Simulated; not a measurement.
# C4SH8, a composed functional: a self-consistent calculation at fixed positions

Program: an electronic-structure code (development build), plane waves with its own PAW datasets. The system is an isolated atom, molecule or cluster in a periodic box.

## Input

Lengths are in Å, energies in eV and positions fractional. Keys for the starting density, mixing and convergence are left out.

```yaml
crystal:
  lattice:
    - [10.566898, 0.0, 0.0]
    - [0.0, 12.41567, 0.0]
    - [0.0, 0.0, 10.908004]
  atoms:
    - { symbol: C, position: [0.541042783, 0.440585152, 0.388894909] }
    - { symbol: C, position: [0.512356405, 0.44257473, 0.507048596] }
    - { symbol: C, position: [0.57221637, 0.363963476, 0.595259731] }
    - { symbol: C, position: [0.415431849, 0.526319087, 0.555070177] }
    - { symbol: S, position: [0.492006301, 0.657724533, 0.561445513] }
    - { symbol: H, position: [0.495780156, 0.499874852, 0.327191345] }
    - { symbol: H, position: [0.608032229, 0.383773508, 0.355976506] }
    - { symbol: H, position: [0.57563744, 0.287459672, 0.548592847] }
    - { symbol: H, position: [0.662246709, 0.393329934, 0.616607151] }
    - { symbol: H, position: [0.515214407, 0.356178024, 0.672808655] }
    - { symbol: H, position: [0.383869998, 0.50563055, 0.645765852] }
    - { symbol: H, position: [0.337753291, 0.5303604, 0.491919012] }
    - { symbol: H, position: [0.396546232, 0.712540328, 0.506974054] }
kpoints:
  mp_grid: { grid: [1, 1, 1], shift: [0.0, 0.0, 0.0] }
magnetization:
  spin_polarized: false
scf:
  occupations: { method: fixed }
  lower_state_search: "off"
hamiltonian:
  pseudopotentials: { kind: paw }
  xc: { exchange: r2scan, correlation: pbesol }
basis:
  ecutwfc: 500
```

## Result

- Free energy: -2048.4818 eV per cell, -157.5755 eV per atom (its zero depends on the PAW datasets)
- Valence electrons: 30
- k-points at the start of the run: 1
- Spin: not polarised

Electrons near each atom are the smooth valence density's integral over a sphere (radii in Å: C 1.06, S 1.32, H 0.66). The spheres may overlap, only waves up to 11 Å⁻¹ are summed, and the values aren't ionic charges.

| Atom | Electrons |
|---|---|
| C 1 | 4.65 |
| C 2 | 4.66 |
| C 3 | 4.79 |
| C 4 | 4.54 |
| S 5 | 5.66 |
| H 6 | 0.86 |
| H 7 | 0.91 |
| H 8 | 0.90 |
| H 9 | 0.94 |
| H 10 | 0.95 |
| H 11 | 0.91 |
| H 12 | 0.91 |
| H 13 | 0.76 |

Long-wave Fourier components of the smooth valence density, as its integral over the cell times exp(-iG·r), in electrons:

| h k l | d, Å | Re | Im |
|---|---|---|---|
| 0 1 0 | 12.416 | -22.2 | -2.00 |
| 0 0 1 | 10.908 | -24.4 | 4.22 |
| 1 0 0 | 10.567 | -25.9 | 0.73 |
| 0 1 1 | 8.195 | 17.5 | -1.14 |
| 0 1 -1 | 8.195 | 18.4 | 2.84 |
| 1 1 0 | 8.047 | 23.3 | 1.61 |
| 1 -1 0 | 8.047 | 14.9 | -1.51 |
| 1 0 1 | 7.590 | 21.7 | -3.45 |
| 1 0 -1 | 7.590 | 20.5 | 3.25 |
| 1 1 1 | 6.476 | -19.2 | 1.30 |
| 1 1 -1 | 6.476 | -18.5 | -3.39 |
| 1 -1 1 | 6.476 | -13.5 | 0.64 |
| 1 -1 -1 | 6.476 | -10.6 | -0.23 |
| 0 2 0 | 6.208 | 7.09 | 4.74 |

This state isn't known to be the ground state.
